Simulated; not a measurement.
# Cl16Tl4Pd2Hg4, r2SCAN: a self-consistent calculation at fixed positions

Program: an electronic-structure code (development build), plane waves with its own PAW datasets. The cell is strained, with displaced atoms. It was generated, and needn't be a real material.

## Input

Lengths are in Å, energies in eV and positions fractional. Keys for the starting density, mixing and convergence are left out.

```yaml
crystal:
  lattice:
    - [5.568818, 9.968313, 0.087506]
    - [5.740428, -3.41934, 0.103654]
    - [3.075485, -0.030103, -8.94115]
  atoms:
    - { symbol: Cl, position: [0.471085, 0.363954, 0.699005] }
    - { symbol: Cl, position: [0.969893, 0.840964, 0.705738] }
    - { symbol: Cl, position: [0.034874, 0.121457, 0.301552] }
    - { symbol: Cl, position: [0.535971, 0.637006, 0.322787] }
    - { symbol: Tl, position: [0.197467, 0.605574, 0.830891] }
    - { symbol: Tl, position: [0.695344, 0.063866, 0.834025] }
    - { symbol: Tl, position: [0.287453, 0.887344, 0.162701] }
    - { symbol: Tl, position: [0.811328, 0.442022, 0.170536] }
    - { symbol: Pd, position: [0.996112, 0.023871, 0.979611] }
    - { symbol: Pd, position: [0.504273, 0.471056, 0.998536] }
    - { symbol: Cl, position: [0.184611, 0.558027, 0.485774] }
    - { symbol: Cl, position: [0.666034, 0.013428, 0.510056] }
    - { symbol: Cl, position: [0.317198, 0.002274, 0.496734] }
    - { symbol: Cl, position: [0.825123, 0.442758, 0.532081] }
    - { symbol: Hg, position: [0.084886, 0.20094, 0.609985] }
    - { symbol: Hg, position: [0.567509, 0.739858, 0.588651] }
    - { symbol: Hg, position: [0.415387, 0.270655, 0.406026] }
    - { symbol: Hg, position: [0.930107, 0.793556, 0.41962] }
    - { symbol: Cl, position: [0.452038, 0.854375, 0.859642] }
    - { symbol: Cl, position: [0.955712, 0.289291, 0.879634] }
    - { symbol: Cl, position: [0.324198, 0.379328, 0.149151] }
    - { symbol: Cl, position: [0.805568, 0.914011, 0.124356] }
    - { symbol: Cl, position: [0.053379, 0.664134, 0.114105] }
    - { symbol: Cl, position: [0.550886, 0.166496, 0.150918] }
    - { symbol: Cl, position: [0.174988, 0.077774, 0.871323] }
    - { symbol: Cl, position: [0.678523, 0.546766, 0.879209] }
kpoints:
  mp_grid: { grid: [2, 3, 2], shift: [0.0, 0.5, 0.0] }
magnetization:
  spin_polarized: false
scf:
  occupations: { method: fermi_dirac }
  lower_state_search: "off"
hamiltonian:
  pseudopotentials: { kind: paw }
  xc: r2scan
basis:
  ecutwfc: 500
```

## Result

- Free energy: -132471.1817 eV per cell, -5095.0455 eV per atom (its zero depends on the PAW datasets)
- Energy extrapolated to zero smearing: -132471.1813 eV per cell
- Valence electrons: 280
- k-points at the start of the run: 8
- Spin: not polarised

Electrons near each atom are the smooth valence density's integral over a sphere (radii in Å: Cl 1.28, Tl 1.40, Pd 1.40, Hg 1.40). The spheres may overlap, only waves up to 11 Å⁻¹ are summed, and the values aren't ionic charges.

| Atom | Electrons |
|---|---|
| Cl 1 | 6.15 |
| Cl 2 | 6.16 |
| Cl 3 | 6.18 |
| Cl 4 | 6.15 |
| Tl 5 | 11.12 |
| Tl 6 | 11.12 |
| Tl 7 | 11.11 |
| Tl 8 | 11.12 |
| Pd 9 | 18.08 |
| Pd 10 | 17.49 |
| Cl 11 | 6.15 |
| Cl 12 | 6.57 |
| Cl 13 | 6.62 |
| Cl 14 | 6.15 |
| Hg 15 | 18.36 |
| Hg 16 | 18.79 |
| Hg 17 | 18.83 |
| Hg 18 | 18.42 |
| Cl 19 | 6.17 |
| Cl 20 | 6.84 |
| Cl 21 | 6.29 |
| Cl 22 | 6.22 |
| Cl 23 | 6.21 |
| Cl 24 | 6.24 |
| Cl 25 | 6.39 |
| Cl 26 | 6.38 |

Long-wave Fourier components of the smooth valence density, as its integral over the cell times exp(-iG·r), in electrons:

| h k l | d, Å | Re | Im |
|---|---|---|---|
| 1 0 0 | 11.264 | 0.39 | -3.37 |
| 0 0 1 | 8.993 | -4.13 | 5.42 |
| 1 0 1 | 7.659 | 2.39 | 6.86 |
| 1 0 -1 | 6.532 | 5.09 | -0.48 |
| 0 1 0 | 6.425 | 9.14 | -2.21 |
| 0 1 1 | 6.073 | -3.85 | 0.24 |
| 1 -1 0 | 5.758 | 48.2 | -3.76 |
| 2 0 0 | 5.632 | 48.0 | -3.39 |
| 1 1 1 | 5.443 | 65.3 | 2.42 |
| 1 1 0 | 5.419 | 19.0 | 1.30 |
| 1 -1 -1 | 5.253 | 29.2 | -1.48 |
| 2 0 1 | 5.164 | 36.6 | 2.62 |
| 0 1 -1 | 4.660 | -3.81 | -11.2 |
| 1 -1 1 | 4.527 | -47.9 | 0.38 |

This state isn't known to be the ground state.
